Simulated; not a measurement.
# ZrSi2Cd2, PBE with spin-orbit coupling: a self-consistent calculation at fixed positions

Program: an electronic-structure code (development build), plane waves with its own PAW datasets. The cell is a known structure type with other elements put in, at an estimated volume, with no exact symmetry. It was generated, and needn't be a real material.

## Input

Lengths are in Å, energies in eV and positions fractional. Keys for the starting density, mixing and convergence are left out.

```yaml
crystal:
  lattice:
    - [-0.05583059, 4.25192541, 0.02864715]
    - [4.16197371, -0.05583059, 0.0569499]
    - [1.97876532, 2.06067018, -5.48763244]
  atoms:
    - { symbol: Zr, position: [0.025298, 0.023454, 0.0053] }
    - { symbol: Si, position: [0.395706, 0.410477, 0.228817] }
    - { symbol: Si, position: [0.62465, 0.545845, 0.778997] }
    - { symbol: Cd, position: [0.753698, 0.24096, 0.475516] }
    - { symbol: Cd, position: [0.145457, 0.827326, 0.475304] }
kpoints:
  mp_grid: { grid: [5, 5, 3], shift: [0.5, 0.0, 0.0] }
magnetization:
  noncollinear: true
  spin_orbit: true
scf:
  occupations: { method: cold, width: 0.0266 }
hamiltonian:
  pseudopotentials: { kind: paw_fr }
  xc: pbe
basis:
  ecutwfc: 420
```

## Result

- Free energy: -21968.0938 eV per cell, -4393.6188 eV per atom (its zero depends on the PAW datasets)
- Energy extrapolated to zero smearing: -21968.0936 eV per cell
- Valence electrons: 60
- k-points at the start of the run: 38
- Spin: spinor wavefunctions, with every site's spin moment under 0.01 μB

Electrons near each atom are the smooth valence density's integral over a sphere (radii in Å: Zr 1.40, Si 1.40, Cd 1.40). The spheres may overlap, only waves up to 11 Å⁻¹ are summed, and the values aren't ionic charges.

| Atom | Electrons |
|---|---|
| Zr 1 | 9.81 |
| Si 2 | 3.51 |
| Si 3 | 3.43 |
| Cd 4 | 19.16 |
| Cd 5 | 19.20 |

Long-wave Fourier components of the smooth valence density, as its integral over the cell times exp(-iG·r), in electrons:

| h k l | d, Å | Re | Im |
|---|---|---|---|
| 0 0 1 | 5.529 | -24.3 | -5.72 |
| 1 0 0 | 3.986 | 14.6 | 2.23 |
| 1 0 1 | 3.949 | -4.78 | -6.00 |
| 0 1 0 | 3.929 | 12.2 | -3.42 |
| 0 1 1 | 3.859 | -2.95 | -1.15 |
| 1 -1 0 | 3.014 | -11.1 | -11.7 |
| 1 1 1 | 2.934 | -18.3 | -8.58 |
| 1 0 -1 | 2.804 | -2.17 | -2.11 |
| 0 1 -1 | 2.797 | -0.68 | 1.98 |
| 1 0 2 | 2.765 | 12.8 | 3.70 |
| 0 0 2 | 2.764 | 27.7 | 7.46 |
| 0 1 2 | 2.722 | 12.9 | -0.41 |
| 1 -1 1 | 2.657 | 21.1 | 12.4 |
| 1 -1 -1 | 2.635 | 23.3 | 7.54 |

This state isn't known to be the ground state.
